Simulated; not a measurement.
# Si6V10, PBE +U: a self-consistent calculation at fixed positions

Program: an electronic-structure code (development build), plane waves with its own PAW datasets. The cell is a known structure type with other elements put in, then strained and with its atoms displaced. It was generated, and needn't be a real material.

## Input

Lengths are in Å, energies in eV and positions fractional. Keys for the starting density, mixing and convergence are left out.

```yaml
crystal:
  lattice:
    - [-0.011831, 5.991077, 0.020981]
    - [6.020227, -0.011831, 0.028434]
    - [2.977795, 2.97014, -5.570787]
  atoms:
    - { symbol: Si, position: [0.856906, 0.371, 0.01216] }
    - { symbol: Si, position: [0.390765, 0.131, 0.985148] }
    - { symbol: Si, position: [0.101462, 0.604757, 0.015199] }
    - { symbol: Si, position: [0.62267, 0.859274, 0.992214] }
    - { symbol: V, position: [0.995735, 0.994812, 0.995261] }
    - { symbol: V, position: [0.506908, 0.514748, 0.995575] }
    - { symbol: V, position: [0.794336, 0.306546, 0.718944] }
    - { symbol: V, position: [0.29024, 0.480058, 0.730531] }
    - { symbol: V, position: [0.498362, 0.986962, 0.710047] }
    - { symbol: V, position: [0.980845, 0.800129, 0.717094] }
    - { symbol: V, position: [0.697511, 0.513684, 0.283131] }
    - { symbol: V, position: [0.188771, 0.705298, 0.290116] }
    - { symbol: V, position: [0.023317, 0.181841, 0.291913] }
    - { symbol: V, position: [0.526286, 0.02389, 0.274536] }
    - { symbol: Si, position: [0.252327, 0.243731, 0.517596] }
    - { symbol: Si, position: [0.746273, 0.74604, 0.508812] }
kpoints:
  mp_grid: { grid: [4, 4, 3], shift: [0.5, 0.5, 0.0] }
magnetization:
  spin_polarized: false
scf:
  occupations: { method: fermi_dirac }
  lower_state_search: "off"
hamiltonian:
  pseudopotentials: { kind: paw }
  xc: pbe
  hubbard:
    projectors: all-electron-ortho-atomic
    sites: [{ species: V, l: d, u_eff: 5.74 }]
basis:
  ecutwfc: 420
```

## Result

- Free energy: -32878.2307 eV per cell, -2054.8894 eV per atom (its zero depends on the PAW datasets)
- Energy extrapolated to zero smearing: -32878.1186 eV per cell
- Valence electrons: 154
- k-points at the start of the run: 24
- Spin: not polarised

Electrons near each atom are the smooth valence density's integral over a sphere (radii in Å: Si 1.40, V 1.40). The spheres may overlap, only waves up to 11 Å⁻¹ are summed, and the values aren't ionic charges.

| Atom | Electrons |
|---|---|
| Si 1 | 4.86 |
| Si 2 | 4.72 |
| Si 3 | 4.78 |
| Si 4 | 4.84 |
| V 5 | 12.72 |
| V 6 | 12.94 |
| V 7 | 12.65 |
| V 8 | 12.63 |
| V 9 | 12.66 |
| V 10 | 12.66 |
| V 11 | 12.70 |
| V 12 | 12.47 |
| V 13 | 12.50 |
| V 14 | 12.58 |
| Si 15 | 3.76 |
| Si 16 | 3.85 |

Eigenvalues of the Hubbard occupation matrices (for one spin):

- V 5 3d: 0.19 0.30 0.39 0.43 0.73
- V 6 3d: 0.19 0.30 0.39 0.51 0.68
- V 7 3d: 0.17 0.21 0.34 0.65 0.67
- V 8 3d: 0.17 0.21 0.34 0.61 0.71
- V 9 3d: 0.17 0.24 0.38 0.58 0.67
- V 10 3d: 0.18 0.25 0.35 0.59 0.66
- V 11 3d: 0.17 0.22 0.34 0.62 0.69
- V 12 3d: 0.16 0.20 0.30 0.63 0.72
- V 13 3d: 0.16 0.22 0.36 0.61 0.68
- V 14 3d: 0.18 0.19 0.26 0.66 0.73

Long-wave Fourier components of the smooth valence density, as its integral over the cell times exp(-iG·r), in electrons:

| h k l | d, Å | Re | Im |
|---|---|---|---|
| 0 0 1 | 5.595 | 9.83 | 1.29 |
| 0 1 0 | 5.323 | 0.68 | 0.70 |
| 1 0 0 | 5.297 | 0.51 | 3.07 |
| 0 1 1 | 5.281 | -1.23 | -0.51 |
| 1 0 1 | 5.266 | -1.55 | 0.35 |
| 1 -1 0 | 4.255 | -2.64 | -1.46 |
| 1 1 1 | 4.238 | -4.44 | -1.96 |
| 1 1 0 | 3.397 | 16.1 | 1.78 |
| 1 -1 1 | 3.390 | 14.7 | 0.74 |
| 1 -1 -1 | 3.384 | 18.3 | 1.11 |
| 1 1 2 | 3.360 | 15.8 | 0.70 |
| 0 1 -1 | 3.184 | -1.52 | 2.22 |
| 1 0 -1 | 3.176 | -0.80 | 0.99 |
| 0 1 2 | 3.157 | -0.18 | -0.08 |

This state isn't known to be the ground state.
